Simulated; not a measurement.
# Tb2S4Rb2, PBE +U: a self-consistent calculation at fixed positions

Program: an electronic-structure code (development build), plane waves with its own PAW datasets. The cell is strained, with displaced atoms. It was generated, and needn't be a real material.

## Input

Lengths are in Å, energies in eV and positions fractional. Keys for the starting density, mixing and convergence are left out.

```yaml
crystal:
  lattice:
    - [6.075967, 3.560151, 0.016919]
    - [-1.984335, 3.489159, -0.001079]
    - [2.042139, 1.194094, 7.501885]
  atoms:
    - { symbol: Tb, position: [0.992024, 0.495409, 0.511301] }
    - { symbol: Tb, position: [0.504212, 0.013002, 0.497048] }
    - { symbol: S, position: [0.262269, 0.479381, 0.69755] }
    - { symbol: S, position: [0.786976, 0.005321, 0.692778] }
    - { symbol: S, position: [0.240476, 0.99213, 0.305538] }
    - { symbol: S, position: [0.717484, 0.494208, 0.318237] }
    - { symbol: Rb, position: [0.006477, 0.000296, 0.998473] }
    - { symbol: Rb, position: [0.511288, 0.48657, 0.997794] }
kpoints:
  mp_grid: { grid: [3, 5, 3], shift: [0.0, 0.5, 0.5] }
magnetization:
  spin_polarized: true
scf:
  occupations: { method: fermi_dirac }
hamiltonian:
  pseudopotentials: { kind: paw }
  xc: pbe
  hubbard:
    projectors: all-electron-ortho-atomic
    sites: [{ species: Tb, l: f, u_eff: 7.28 }]
total_charge: -1
basis:
  ecutwfc: 420
```

## Result

- Free energy: -30034.6137 eV per cell, -3754.3267 eV per atom (its zero depends on the PAW datasets)
- Energy extrapolated to zero smearing: -30034.5752 eV per cell
- Valence electrons: 81
- k-points at the start of the run: 23
- Spin: collinear
- Total spin moment of the cell: about 12.5 μB

Electrons near each atom are the smooth valence density's integral over a sphere (radii in Å: Tb 1.40, S 1.32, Rb 1.40). The spheres may overlap, only waves up to 11 Å⁻¹ are summed, and the values aren't ionic charges. The spin moments are the program's own, from other spheres that don't overlap.

| Atom | Electrons | Spin moment, μB |
|---|---|---|
| Tb 1 | 16.81 | 6.03 |
| Tb 2 | 16.81 | 6.03 |
| S 3 | 5.45 | -0.02 |
| S 4 | 5.50 | -0.02 |
| S 5 | 5.42 | -0.02 |
| S 6 | 5.49 | -0.02 |
| Rb 7 | 7.52 | 0.01 |
| Rb 8 | 7.52 | 0.01 |

Long-wave Fourier components of the smooth valence density, as its integral over the cell times exp(-iG·r), in electrons:

| h k l | d, Å | Re | Im |
|---|---|---|---|
| 0 0 1 | 7.496 | -26.6 | 1.25 |
| 1 0 0 | 6.710 | 0.05 | 1.24 |
| 1 0 1 | 5.981 | -0.03 | 1.34 |
| 1 0 -1 | 4.383 | 0.21 | -3.73 |
| 0 1 0 | 4.014 | 0.01 | -2.63 |
| 1 0 2 | 3.799 | -0.41 | -1.39 |
| 0 0 2 | 3.748 | 26.0 | -0.67 |
| 0 1 -1 | 3.539 | -0.42 | 2.48 |
| 0 1 1 | 3.538 | 0.78 | -0.12 |
| 2 0 1 | 3.481 | -14.6 | -0.94 |
| 1 1 0 | 3.464 | -13.6 | 0.23 |
| 1 -1 0 | 3.426 | -13.6 | -2.00 |
| 2 0 0 | 3.355 | 22.1 | -0.19 |
| 1 1 1 | 3.349 | 21.8 | -1.18 |

This state isn't known to be the ground state. An open f shell has many self-consistent states, and a run often ends in a higher one.
